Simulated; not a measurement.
# F12K2Ca2, PBE: a self-consistent calculation at fixed positions

Program: an electronic-structure code (development build), plane waves with its own PAW datasets. The cell is a known structure type with other elements put in, then strained and with its atoms displaced. It was generated, and needn't be a real material.

## Input

Lengths are in Å, energies in eV and positions fractional. Keys for the starting density, mixing and convergence are left out.

```yaml
crystal:
  lattice:
    - [5.19898, 0.022658, 0.028977]
    - [0.022658, 5.185062, 0.05738]
    - [0.056221, 0.111326, 10.049037]
  atoms:
    - { symbol: F, position: [0.306361, 0.144785, 0.11068] }
    - { symbol: F, position: [0.138892, 0.732276, 0.907933] }
    - { symbol: F, position: [0.75286, 0.915774, 0.106569] }
    - { symbol: F, position: [0.846627, 0.268999, 0.881498] }
    - { symbol: F, position: [0.694661, 0.121027, 0.624624] }
    - { symbol: F, position: [0.881784, 0.682905, 0.379134] }
    - { symbol: F, position: [0.274636, 0.878524, 0.647456] }
    - { symbol: F, position: [0.139065, 0.212881, 0.382426] }
    - { symbol: F, position: [0.301186, 0.674136, 0.235674] }
    - { symbol: F, position: [0.699234, 0.708152, 0.764137] }
    - { symbol: F, position: [0.671304, 0.285498, 0.265565] }
    - { symbol: F, position: [0.285775, 0.288281, 0.744829] }
    - { symbol: K, position: [0.547056, 0.469742, 0.985434] }
    - { symbol: K, position: [0.516976, 0.49779, 0.500276] }
    - { symbol: Ca, position: [0.035292, 0.945829, 0.247676] }
    - { symbol: Ca, position: [0.984461, 0.984418, 0.766556] }
kpoints:
  mp_grid: { grid: [4, 4, 2], shift: [0.0, 0.5, 0.0] }
magnetization:
  spin_polarized: false
scf:
  occupations: { method: fermi_dirac, width: 0.0256 }
  lower_state_search: "off"
hamiltonian:
  pseudopotentials: { kind: paw }
  xc: pbe
basis:
  ecutwfc: 420
```

## Result

- Free energy: -16402.7800 eV per cell, -1025.1737 eV per atom (its zero depends on the PAW datasets)
- Energy extrapolated to zero smearing: -16402.7019 eV per cell
- Valence electrons: 122
- k-points at the start of the run: 16
- Spin: not polarised

Electrons near each atom are the smooth valence density's integral over a sphere (radii in Å: F 0.96, K 1.40, Ca 1.40). The spheres may overlap, only waves up to 11 Å⁻¹ are summed, and the values aren't ionic charges.

| Atom | Electrons |
|---|---|
| F 1 | 6.49 |
| F 2 | 6.53 |
| F 3 | 6.52 |
| F 4 | 6.60 |
| F 5 | 6.50 |
| F 6 | 6.56 |
| F 7 | 6.53 |
| F 8 | 6.53 |
| F 9 | 6.55 |
| F 10 | 6.52 |
| F 11 | 6.41 |
| F 12 | 6.46 |
| K 13 | 7.96 |
| K 14 | 7.85 |
| Ca 15 | 9.18 |
| Ca 16 | 9.19 |

Long-wave Fourier components of the smooth valence density, as its integral over the cell times exp(-iG·r), in electrons:

| h k l | d, Å | Re | Im |
|---|---|---|---|
| 0 0 1 | 10.047 | 3.83 | 1.49 |
| 1 0 0 | 5.199 | 4.43 | 1.10 |
| 0 1 0 | 5.184 | 9.69 | -0.84 |
| 0 0 2 | 5.023 | -21.9 | 3.46 |
| 0 1 1 | 4.649 | 2.14 | 2.75 |
| 1 0 1 | 4.638 | -1.84 | -0.02 |
| 1 0 -1 | 4.596 | 4.43 | 2.28 |
| 0 1 -1 | 4.566 | 1.25 | -0.85 |
| 1 1 0 | 3.687 | 23.0 | 4.66 |
| 1 -1 0 | 3.655 | 19.7 | -10.5 |
| 0 1 2 | 3.648 | -17.1 | -22.3 |
| 1 0 2 | 3.632 | -17.9 | 23.7 |
| 1 0 -2 | 3.593 | -10.2 | -15.3 |
| 0 1 -2 | 3.568 | -16.5 | 15.8 |

This state isn't known to be the ground state.
